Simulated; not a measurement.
# Ba2Cd2As2F2, PBE: a self-consistent calculation at fixed positions

Program: an electronic-structure code (development build), plane waves with its own PAW datasets. The cell is a known structure type with other elements put in, then strained and with its atoms displaced. It was generated, and needn't be a real material.

## Input

Lengths are in Å, energies in eV and positions fractional. Keys for the starting density, mixing and convergence are left out.

```yaml
crystal:
  lattice:
    - [4.54334, 0.10975, 0.102953]
    - [0.10975, 4.464449, -0.003449]
    - [0.218981, -0.007336, 9.69526]
  atoms:
    - { symbol: Ba, position: [0.246502, 0.235467, 0.352802] }
    - { symbol: Ba, position: [0.771639, 0.733744, 0.656681] }
    - { symbol: Cd, position: [0.241596, 0.749627, 0.998772] }
    - { symbol: Cd, position: [0.718403, 0.238927, 0.010391] }
    - { symbol: As, position: [0.217363, 0.259848, 0.833586] }
    - { symbol: As, position: [0.762372, 0.724038, 0.17694] }
    - { symbol: F, position: [0.205214, 0.767974, 0.495561] }
    - { symbol: F, position: [0.743012, 0.264217, 0.496821] }
kpoints:
  mp_grid: { grid: [4, 4, 2], shift: [0.0, 0.0, 0.5] }
magnetization:
  spin_polarized: false
scf:
  occupations: { method: fermi_dirac }
  lower_state_search: "off"
hamiltonian:
  pseudopotentials: { kind: paw }
  xc: pbe
basis:
  ecutwfc: 420
```

## Result

- Free energy: -39746.0850 eV per cell, -4968.2606 eV per atom (its zero depends on the PAW datasets)
- Energy extrapolated to zero smearing: -39746.0846 eV per cell
- Valence electrons: 104
- k-points at the start of the run: 16
- Spin: not polarised

Electrons near each atom are the smooth valence density's integral over a sphere (radii in Å: Ba 1.40, Cd 1.40, As 1.40, F 0.96). The spheres may overlap, only waves up to 11 Å⁻¹ are summed, and the values aren't ionic charges.

| Atom | Electrons |
|---|---|
| Ba 1 | 7.35 |
| Ba 2 | 7.35 |
| Cd 3 | 18.74 |
| Cd 4 | 18.73 |
| As 5 | 14.03 |
| As 6 | 14.02 |
| F 7 | 6.71 |
| F 8 | 6.69 |

Long-wave Fourier components of the smooth valence density, as its integral over the cell times exp(-iG·r), in electrons:

| h k l | d, Å | Re | Im |
|---|---|---|---|
| 0 0 1 | 9.688 | 27.9 | -1.59 |
| 0 0 2 | 4.844 | 28.2 | -0.11 |
| 1 0 0 | 4.536 | 3.54 | 0.12 |
| 0 1 0 | 4.460 | -1.60 | -0.14 |
| 1 0 1 | 4.181 | 10.8 | 1.11 |
| 0 1 -1 | 4.057 | -11.6 | -0.58 |
| 0 1 1 | 4.047 | 10.9 | -0.20 |
| 1 0 -1 | 4.038 | -15.9 | -2.81 |
| 1 0 2 | 3.388 | 25.4 | -0.59 |
| 0 1 -2 | 3.286 | -20.5 | -2.81 |
| 0 1 2 | 3.276 | 25.4 | 0.00 |
| 1 1 0 | 3.261 | 10.2 | 2.51 |
| 1 0 -2 | 3.239 | -29.3 | -3.09 |
| 0 0 3 | 3.229 | 2.99 | -1.85 |

This state isn't known to be the ground state.
